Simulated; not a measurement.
# Ru2Cr4, PBE: a self-consistent calculation at fixed positions

Program: an electronic-structure code (development build), plane waves with its own PAW datasets. The cell is a known structure type with other elements put in, at an estimated volume. It was generated, and needn't be a real material.

## Input

Lengths are in Å, energies in eV and positions fractional. Keys for the starting density, mixing and convergence are left out.

```yaml
crystal:
  lattice:
    - [0.0, 4.263697, 4.263697]
    - [4.263697, 0.0, 4.263697]
    - [4.263697, 4.263697, 0.0]
  atoms:
    - { symbol: Ru, position: [0.0, 0.0, 0.0] }
    - { symbol: Ru, position: [0.25, 0.25, 0.25] }
    - { symbol: Cr, position: [0.625, 0.625, 0.625] }
    - { symbol: Cr, position: [0.125, 0.625, 0.625] }
    - { symbol: Cr, position: [0.625, 0.625, 0.125] }
    - { symbol: Cr, position: [0.625, 0.125, 0.625] }
kpoints:
  mp_grid: { grid: [4, 4, 4], shift: [0.0, 0.0, 0.0] }
magnetization:
  spin_polarized: false
scf:
  occupations: { method: fermi_dirac }
  lower_state_search: "off"
hamiltonian:
  pseudopotentials: { kind: paw }
  xc: pbe
basis:
  ecutwfc: 420
```

## Result

- Free energy: -25250.2885 eV per cell, -4208.3814 eV per atom (its zero depends on the PAW datasets)
- Energy extrapolated to zero smearing: -25249.9808 eV per cell
- Valence electrons: 88
- k-points at the start of the run: 8
- Spin: not polarised

Electrons near each atom are the smooth valence density's integral over a sphere (radii in Å: Ru 1.40, Cr 1.40). The spheres may overlap, only waves up to 11 Å⁻¹ are summed, and the values aren't ionic charges.

| Atom | Electrons |
|---|---|
| Ru 1 | 14.34 |
| Ru 2 | 14.34 |
| Cr 3 | 12.65 |
| Cr 4 | 12.65 |
| Cr 5 | 12.65 |
| Cr 6 | 12.65 |

Long-wave Fourier components of the smooth valence density, as its integral over the cell times exp(-iG·r), in electrons:

| h k l | d, Å | Re | Im |
|---|---|---|---|
| 0 0 1 | 4.923 | -3.58 | 3.58 |
| 0 1 0 | 4.923 | -3.58 | 3.58 |
| 1 0 0 | 4.923 | -3.58 | 3.58 |
| 1 1 1 | 4.923 | -3.58 | -3.58 |
| 0 1 -1 | 3.015 | 19.3 | 0.00 |
| 1 0 -1 | 3.015 | 19.3 | 0.00 |
| 1 1 2 | 3.015 | 19.3 | 0.00 |
| 1 2 1 | 3.015 | 19.3 | 0.00 |
| 1 -1 0 | 3.015 | 19.3 | 0.00 |
| 2 1 1 | 3.015 | 19.3 | 0.00 |
| 0 1 2 | 2.571 | 19.8 | 19.8 |
| 0 2 1 | 2.571 | 19.8 | 19.8 |
| 1 0 2 | 2.571 | 19.8 | 19.8 |
| 1 1 -1 | 2.571 | 19.8 | -19.8 |

This state isn't known to be the ground state.
